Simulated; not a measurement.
# Si4Rh5Ca2, a composed functional +U: a self-consistent calculation at fixed positions

Program: an electronic-structure code (development build), plane waves with its own PAW datasets. The cell is a known structure type with other elements put in, at an estimated volume. It was generated, and needn't be a real material.

## Input

Lengths are in Å, energies in eV and positions fractional. Keys for the starting density, mixing and convergence are left out.

```yaml
crystal:
  lattice:
    - [-5.839215, 0.0, 0.0]
    - [2.919607, 0.0, 5.999633]
    - [2.919607, 5.201286, 0.0]
  atoms:
    - { symbol: Si, position: [0.4695, 0.2598, 0.6792] }
    - { symbol: Si, position: [0.7903, 0.2598, 0.3208] }
    - { symbol: Si, position: [0.5305, 0.7402, 0.3208] }
    - { symbol: Si, position: [0.2097, 0.7402, 0.6792] }
    - { symbol: Rh, position: [0.25, 0.5, 0.5] }
    - { symbol: Rh, position: [0.75, 0.5, 0.5] }
    - { symbol: Rh, position: [0.5, 0.0, 0.0] }
    - { symbol: Ca, position: [0.1424, 0.2848, 0.0] }
    - { symbol: Ca, position: [0.8576, 0.7152, 0.0] }
    - { symbol: Rh, position: [0.0, 0.0, 0.5] }
    - { symbol: Rh, position: [0.5, 0.0, 0.5] }
kpoints:
  mp_grid: { grid: [4, 3, 4], shift: [0.0, 0.5, 0.5] }
magnetization:
  spin_polarized: false
scf:
  occupations: { method: fermi_dirac }
  lower_state_search: "off"
hamiltonian:
  pseudopotentials: { kind: paw }
  xc: { exchange: { slater: 0.26, pbe: 0.74 }, correlation: pbesol }
  hubbard:
    projectors: all-electron-ortho-atomic
    sites: [{ species: Rh, l: d, u_eff: 1.17 }]
basis:
  ecutwfc: 420
```

## Result

- Free energy: -37950.6683 eV per cell, -3450.0608 eV per atom (its zero depends on the PAW datasets)
- Energy extrapolated to zero smearing: -37950.5826 eV per cell
- Valence electrons: 121
- k-points at the start of the run: 16
- Spin: not polarised

Electrons near each atom are the smooth valence density's integral over a sphere (radii in Å: Si 1.40, Rh 1.40, Ca 1.40). The spheres may overlap, only waves up to 11 Å⁻¹ are summed, and the values aren't ionic charges.

| Atom | Electrons |
|---|---|
| Si 1 | 4.27 |
| Si 2 | 4.27 |
| Si 3 | 4.27 |
| Si 4 | 4.27 |
| Rh 5 | 16.88 |
| Rh 6 | 16.88 |
| Rh 7 | 16.77 |
| Ca 8 | 8.41 |
| Ca 9 | 8.41 |
| Rh 10 | 16.67 |
| Rh 11 | 16.67 |

Eigenvalues of the Hubbard occupation matrices (for one spin):

- Rh 5 4d: 0.81 0.84 0.88 0.88 0.88
- Rh 6 4d: 0.81 0.84 0.88 0.88 0.88
- Rh 7 4d: 0.80 0.83 0.84 0.92 0.93
- Rh 10 4d: 0.80 0.81 0.82 0.93 0.94
- Rh 11 4d: 0.80 0.81 0.82 0.93 0.94

Long-wave Fourier components of the smooth valence density, as its integral over the cell times exp(-iG·r), in electrons:

| h k l | d, Å | Re | Im |
|---|---|---|---|
| 0 1 0 | 6.000 | 10.8 | 0.00 |
| 0 0 1 | 5.201 | -32.2 | 0.00 |
| 1 0 -1 | 4.687 | -8.07 | 0.00 |
| 1 -1 0 | 4.687 | -8.07 | 0.00 |
| 1 -1 -1 | 4.687 | -8.07 | 0.00 |
| 1 0 0 | 4.687 | -8.07 | 0.00 |
| 0 1 1 | 3.930 | 10.2 | 0.00 |
| 0 1 -1 | 3.930 | 10.2 | 0.00 |
| 1 1 -1 | 3.145 | -19.6 | 0.00 |
| 1 -2 0 | 3.145 | -19.6 | 0.00 |
| 1 -2 -1 | 3.145 | -19.6 | 0.00 |
| 1 1 0 | 3.145 | -19.6 | 0.00 |
| 0 2 0 | 3.000 | 39.3 | 0.00 |
| 2 -1 -1 | 2.920 | -16.8 | 0.00 |

This state isn't known to be the ground state.
